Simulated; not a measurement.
# Se, a composed functional: a self-consistent calculation at fixed positions

Program: an electronic-structure code (development build), plane waves with its own PAW datasets. The system is an isolated atom, molecule or cluster in a periodic box.

## Input

Lengths are in Å, energies in eV and positions fractional. Keys for the starting density, mixing and convergence are left out.

```yaml
crystal:
  lattice:
    - [7.582321, 0.0, 0.0]
    - [0.0, 7.582321, 0.0]
    - [0.0, 0.0, 7.582321]
  atoms:
    - { symbol: Se, position: [0.5, 0.5, 0.5], spin: 2.0 }
kpoints:
  mp_grid: { grid: [1, 1, 1], shift: [0.0, 0.0, 0.0] }
magnetization:
  spin_polarized: true
scf:
  occupations: { method: fermi_dirac }
hamiltonian:
  pseudopotentials: { kind: paw }
  xc: { exchange: { rpw86: 0.11, rpbe: 0.89 }, correlation: vwn5 }
basis:
  ecutwfc: 420
```

## Result

- Free energy: -5515.1423 eV per cell, -5515.1423 eV per atom (its zero depends on the PAW datasets)
- Energy extrapolated to zero smearing: -5515.0469 eV per cell
- Valence electrons: 16
- k-points at the start of the run: 1
- Spin: collinear
- Total spin moment of the cell: about 2.0 μB

Electrons near each atom are the smooth valence density's integral over a sphere (radii in Å: Se 1.40). The spheres may overlap, only waves up to 11 Å⁻¹ are summed, and the values aren't ionic charges. The spin moments are the program's own, from other spheres that don't overlap.

| Atom | Electrons | Spin moment, μB |
|---|---|---|
| Se 1 | 14.47 | 2.00 |

Long-wave Fourier components of the smooth valence density, as its integral over the cell times exp(-iG·r), in electrons:

| h k l | d, Å | Re | Im |
|---|---|---|---|
| 0 0 1 | 7.582 | -14.8 | 0.00 |
| 0 1 0 | 7.582 | -14.8 | 0.00 |
| 1 0 0 | 7.582 | -14.8 | 0.00 |
| 0 1 1 | 5.362 | 13.9 | 0.00 |
| 0 1 -1 | 5.362 | 13.9 | 0.00 |
| 1 0 1 | 5.362 | 13.9 | 0.00 |
| 1 0 -1 | 5.362 | 13.9 | 0.00 |
| 1 1 0 | 5.362 | 13.9 | 0.00 |
| 1 -1 0 | 5.362 | 13.9 | 0.00 |
| 1 1 1 | 4.378 | -13.0 | 0.00 |
| 1 1 -1 | 4.378 | -13.0 | 0.00 |
| 1 -1 1 | 4.378 | -13.0 | 0.00 |
| 1 -1 -1 | 4.378 | -13.0 | 0.00 |
| 0 0 2 | 3.791 | 12.2 | 0.00 |

This state isn't known to be the ground state.
